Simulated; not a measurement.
# Si2Se2Hf2, PBE: a self-consistent calculation at fixed positions

Program: an electronic-structure code (development build), plane waves with its own PAW datasets. The cell is a known structure type with other elements put in, then strained and with its atoms displaced. It was generated, and needn't be a real material.

## Input

Lengths are in Å, energies in eV and positions fractional. Keys for the starting density, mixing and convergence are left out.

```yaml
crystal:
  lattice:
    - [3.786241, -0.054853, 0.000836]
    - [-0.054853, 3.684287, -0.025712]
    - [0.001928, -0.059314, 8.554328]
  atoms:
    - { symbol: Si, position: [0.075395, 0.965253, 0.007758] }
    - { symbol: Si, position: [0.572636, 0.469887, 0.000866] }
    - { symbol: Se, position: [0.499905, 0.980823, 0.590363] }
    - { symbol: Se, position: [0.053052, 0.498422, 0.367404] }
    - { symbol: Hf, position: [0.504022, 0.975809, 0.241847] }
    - { symbol: Hf, position: [0.987406, 0.479129, 0.75046] }
kpoints:
  mp_grid: { grid: [5, 5, 2], shift: [0.0, 0.0, 0.0] }
magnetization:
  spin_polarized: false
scf:
  occupations: { method: fermi_dirac }
  lower_state_search: "off"
hamiltonian:
  pseudopotentials: { kind: paw }
  xc: pbe
basis:
  ecutwfc: 420
```

## Result

- Free energy: -43657.3357 eV per cell, -7276.2226 eV per atom (its zero depends on the PAW datasets)
- Energy extrapolated to zero smearing: -43657.3073 eV per cell
- Valence electrons: 92
- k-points at the start of the run: 26
- Spin: not polarised

Electrons near each atom are the smooth valence density's integral over a sphere (radii in Å: Si 1.40, Se 1.40, Hf 1.40). The spheres may overlap, only waves up to 11 Å⁻¹ are summed, and the values aren't ionic charges.

| Atom | Electrons |
|---|---|
| Si 1 | 3.46 |
| Si 2 | 3.47 |
| Se 3 | 15.03 |
| Se 4 | 15.11 |
| Hf 5 | 23.99 |
| Hf 6 | 23.77 |

Long-wave Fourier components of the smooth valence density, as its integral over the cell times exp(-iG·r), in electrons:

| h k l | d, Å | Re | Im |
|---|---|---|---|
| 0 0 1 | 8.554 | -14.7 | -3.22 |
| 0 0 2 | 4.277 | -33.0 | -1.10 |
| 1 0 0 | 3.785 | -0.81 | -2.04 |
| 0 1 0 | 3.683 | -0.11 | 1.82 |
| 1 0 1 | 3.462 | -2.45 | 25.6 |
| 1 0 -1 | 3.461 | 5.49 | -20.3 |
| 0 1 -1 | 3.400 | -5.49 | 21.2 |
| 0 1 1 | 3.366 | 3.39 | -22.9 |
| 0 0 3 | 2.851 | 8.64 | 3.83 |
| 1 0 2 | 2.835 | -2.00 | 19.8 |
| 1 0 -2 | 2.834 | -8.75 | -22.6 |
| 0 1 -2 | 2.810 | 3.92 | 21.9 |
| 0 1 2 | 2.772 | 6.89 | -21.3 |
| 1 -1 0 | 2.679 | -50.0 | 7.26 |

This state isn't known to be the ground state.
